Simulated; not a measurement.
# ZnWO6Sr2, PBE: a self-consistent calculation at fixed positions

Program: an electronic-structure code (development build), plane waves with its own PAW datasets. The cell is strained, with displaced atoms. It was generated, and needn't be a real material.

## Input

Lengths are in Å, energies in eV and positions fractional. Keys for the starting density, mixing and convergence are left out.

```yaml
crystal:
  lattice:
    - [0.046343, 3.843552, 4.11992]
    - [4.089051, -0.038013, 4.204276]
    - [4.016515, 3.855371, 0.034524]
  atoms:
    - { symbol: Zn, position: [0.503474, 0.486025, 0.512494] }
    - { symbol: W, position: [0.986532, 0.002867, 0.006245] }
    - { symbol: O, position: [0.72213, 0.277006, 0.276957] }
    - { symbol: O, position: [0.28001, 0.729165, 0.264121] }
    - { symbol: O, position: [0.285189, 0.724536, 0.723818] }
    - { symbol: O, position: [0.728875, 0.282404, 0.712395] }
    - { symbol: O, position: [0.26348, 0.277546, 0.735217] }
    - { symbol: O, position: [0.732393, 0.724174, 0.285241] }
    - { symbol: Sr, position: [0.248677, 0.25669, 0.257596] }
    - { symbol: Sr, position: [0.75286, 0.749943, 0.749724] }
kpoints:
  mp_grid: { grid: [4, 4, 4], shift: [0.5, 0.5, 0.5] }
magnetization:
  spin_polarized: false
scf:
  occupations: { method: fermi_dirac }
  lower_state_search: "off"
hamiltonian:
  pseudopotentials: { kind: paw }
  xc: pbe
basis:
  ecutwfc: 420
```

## Result

- Free energy: -24198.4335 eV per cell, -2419.8433 eV per atom (its zero depends on the PAW datasets)
- Energy extrapolated to zero smearing: -24198.4050 eV per cell
- Valence electrons: 82
- k-points at the start of the run: 32
- Spin: not polarised

Electrons near each atom are the smooth valence density's integral over a sphere (radii in Å: Zn 1.40, W 1.40, O 0.95, Sr 1.40). The spheres may overlap, only waves up to 11 Å⁻¹ are summed, and the values aren't ionic charges.

| Atom | Electrons |
|---|---|
| Zn 1 | 14.22 |
| W 2 | 12.00 |
| O 3 | 5.66 |
| O 4 | 5.65 |
| O 5 | 5.64 |
| O 6 | 5.76 |
| O 7 | 5.64 |
| O 8 | 5.61 |
| Sr 9 | 8.01 |
| Sr 10 | 8.00 |

Long-wave Fourier components of the smooth valence density, as its integral over the cell times exp(-iG·r), in electrons:

| h k l | d, Å | Re | Im |
|---|---|---|---|
| 0 1 0 | 4.703 | -5.48 | -0.97 |
| 1 1 1 | 4.643 | -3.68 | 0.44 |
| 0 0 1 | 4.595 | -5.41 | 0.41 |
| 1 0 0 | 4.577 | -4.64 | 1.08 |
| 1 1 0 | 4.143 | 17.1 | 0.55 |
| 0 1 1 | 4.028 | 17.3 | -0.16 |
| 1 0 1 | 3.868 | 17.1 | -1.43 |
| 1 2 1 | 2.931 | 15.9 | 0.67 |
| 1 0 -1 | 2.847 | 15.5 | 0.09 |
| 0 1 -1 | 2.845 | 15.6 | 1.93 |
| 2 1 1 | 2.810 | 15.1 | 0.08 |
| 1 -1 0 | 2.799 | 15.4 | 0.17 |
| 1 1 2 | 2.781 | 15.1 | -2.86 |
| 1 2 0 | 2.506 | -0.66 | -0.72 |

This state isn't known to be the ground state.
